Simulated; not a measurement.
# RhMn3N, r2SCAN: a self-consistent calculation at fixed positions

Program: an electronic-structure code (development build), plane waves with its own PAW datasets. The cell is a known structure type with other elements put in, at an estimated volume. It was generated, and needn't be a real material.

## Input

Lengths are in Å, energies in eV and positions fractional. Keys for the starting density, mixing and convergence are left out.

```yaml
crystal:
  lattice:
    - [3.801459, 0.0, 0.0]
    - [0.0, 3.801459, 0.0]
    - [0.0, 0.0, 3.801459]
  atoms:
    - { symbol: Rh, position: [0.0, 0.0, 0.0] }
    - { symbol: Mn, position: [0.0, 0.5, 0.5] }
    - { symbol: Mn, position: [0.5, 0.0, 0.5] }
    - { symbol: Mn, position: [0.5, 0.5, 0.0] }
    - { symbol: "N", position: [0.5, 0.5, 0.5] }
kpoints:
  mp_grid: { grid: [5, 5, 5], shift: [0.0, 0.0, 0.0] }
magnetization:
  spin_polarized: false
scf:
  occupations: { method: fermi_dirac }
  lower_state_search: "off"
hamiltonian:
  pseudopotentials: { kind: paw }
  xc: r2scan
basis:
  ecutwfc: 500
```

## Result

- Free energy: -18511.3486 eV per cell, -3702.2697 eV per atom (its zero depends on the PAW datasets)
- Energy extrapolated to zero smearing: -18511.2348 eV per cell
- Valence electrons: 67
- k-points at the start of the run: 10
- Spin: not polarised

Electrons near each atom are the smooth valence density's integral over a sphere (radii in Å: Rh 1.40, Mn 1.40, N 1.02). The spheres may overlap, only waves up to 11 Å⁻¹ are summed, and the values aren't ionic charges.

| Atom | Electrons |
|---|---|
| Rh 1 | 16.37 |
| Mn 2 | 15.28 |
| Mn 3 | 15.28 |
| Mn 4 | 15.28 |
| N 5 | 5.33 |

Long-wave Fourier components of the smooth valence density, as its integral over the cell times exp(-iG·r), in electrons:

| h k l | d, Å | Re | Im |
|---|---|---|---|
| 0 0 1 | 3.801 | -2.95 | 0.00 |
| 0 1 0 | 3.801 | -2.95 | 0.00 |
| 1 0 0 | 3.801 | -2.95 | 0.00 |
| 0 1 1 | 2.688 | 2.98 | 0.00 |
| 0 1 -1 | 2.688 | 2.98 | 0.00 |
| 1 0 1 | 2.688 | 2.98 | 0.00 |
| 1 0 -1 | 2.688 | 2.98 | 0.00 |
| 1 1 0 | 2.688 | 2.98 | 0.00 |
| 1 -1 0 | 2.688 | 2.98 | 0.00 |
| 1 1 1 | 2.195 | 29.6 | 0.00 |
| 1 1 -1 | 2.195 | 29.6 | 0.00 |
| 1 -1 1 | 2.195 | 29.6 | 0.00 |
| 1 -1 -1 | 2.195 | 29.6 | 0.00 |
| 0 0 2 | 1.901 | 29.2 | 0.00 |

This state isn't known to be the ground state.
